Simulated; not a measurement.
# Ni2S2Tl, a composed functional: a self-consistent calculation at fixed positions

Program: an electronic-structure code (development build), plane waves with its own PAW datasets. The cell is strained, with displaced atoms. It was generated, and needn't be a real material.

## Input

Lengths are in Å, energies in eV and positions fractional. Keys for the starting density, mixing and convergence are left out.

```yaml
crystal:
  lattice:
    - [-0.177025, 3.740891, -0.09362]
    - [3.798608, -0.177025, 0.101124]
    - [1.640518, 1.93957, -6.428586]
  atoms:
    - { symbol: Ni, position: [0.770008, 0.252315, 0.529335] }
    - { symbol: Ni, position: [0.259732, 0.790169, 0.493908] }
    - { symbol: S, position: [0.336264, 0.270179, 0.292836] }
    - { symbol: S, position: [0.659026, 0.640134, 0.732744] }
    - { symbol: Tl, position: [0.019035, 0.031788, 0.997369] }
kpoints:
  mp_grid: { grid: [5, 5, 3], shift: [0.0, 0.5, 0.5] }
magnetization:
  spin_polarized: false
scf:
  occupations: { method: fermi_dirac, width: 0.0236 }
  lower_state_search: "off"
hamiltonian:
  pseudopotentials: { kind: paw }
  xc:
    exchange: { pbe: { weight: 1.0, kappa: 0.555, mu: 0.1316 } }
    correlation: pbe
basis:
  ecutwfc: 420
```

## Result

- Free energy: -24658.8946 eV per cell, -4931.7789 eV per atom (its zero depends on the PAW datasets)
- Energy extrapolated to zero smearing: -24658.8880 eV per cell
- Valence electrons: 61
- k-points at the start of the run: 38
- Spin: not polarised

Electrons near each atom are the smooth valence density's integral over a sphere (radii in Å: Ni 1.38, S 1.32, Tl 1.40). The spheres may overlap, only waves up to 11 Å⁻¹ are summed, and the values aren't ionic charges.

| Atom | Electrons |
|---|---|
| Ni 1 | 17.78 |
| Ni 2 | 17.95 |
| S 3 | 5.51 |
| S 4 | 5.35 |
| Tl 5 | 11.16 |

Long-wave Fourier components of the smooth valence density, as its integral over the cell times exp(-iG·r), in electrons:

| h k l | d, Å | Re | Im |
|---|---|---|---|
| 0 0 1 | 6.420 | -24.1 | 2.76 |
| 0 1 0 | 3.678 | 9.03 | -2.86 |
| 1 0 1 | 3.623 | -0.94 | 0.19 |
| 0 1 1 | 3.580 | 2.38 | -2.51 |
| 1 0 0 | 3.535 | 5.49 | -1.10 |
| 0 0 2 | 3.210 | 29.1 | -2.86 |
| 0 1 -1 | 2.907 | 4.75 | 0.64 |
| 1 0 2 | 2.876 | 16.9 | -2.70 |
| 1 -1 0 | 2.785 | -15.2 | -1.75 |
| 0 1 2 | 2.767 | 6.66 | 0.10 |
| 1 0 -1 | 2.748 | 12.2 | -0.50 |
| 1 -1 1 | 2.624 | 29.1 | 0.26 |
| 1 1 1 | 2.540 | -15.0 | 6.41 |
| 1 -1 -1 | 2.491 | 29.7 | 3.19 |

This state isn't known to be the ground state.
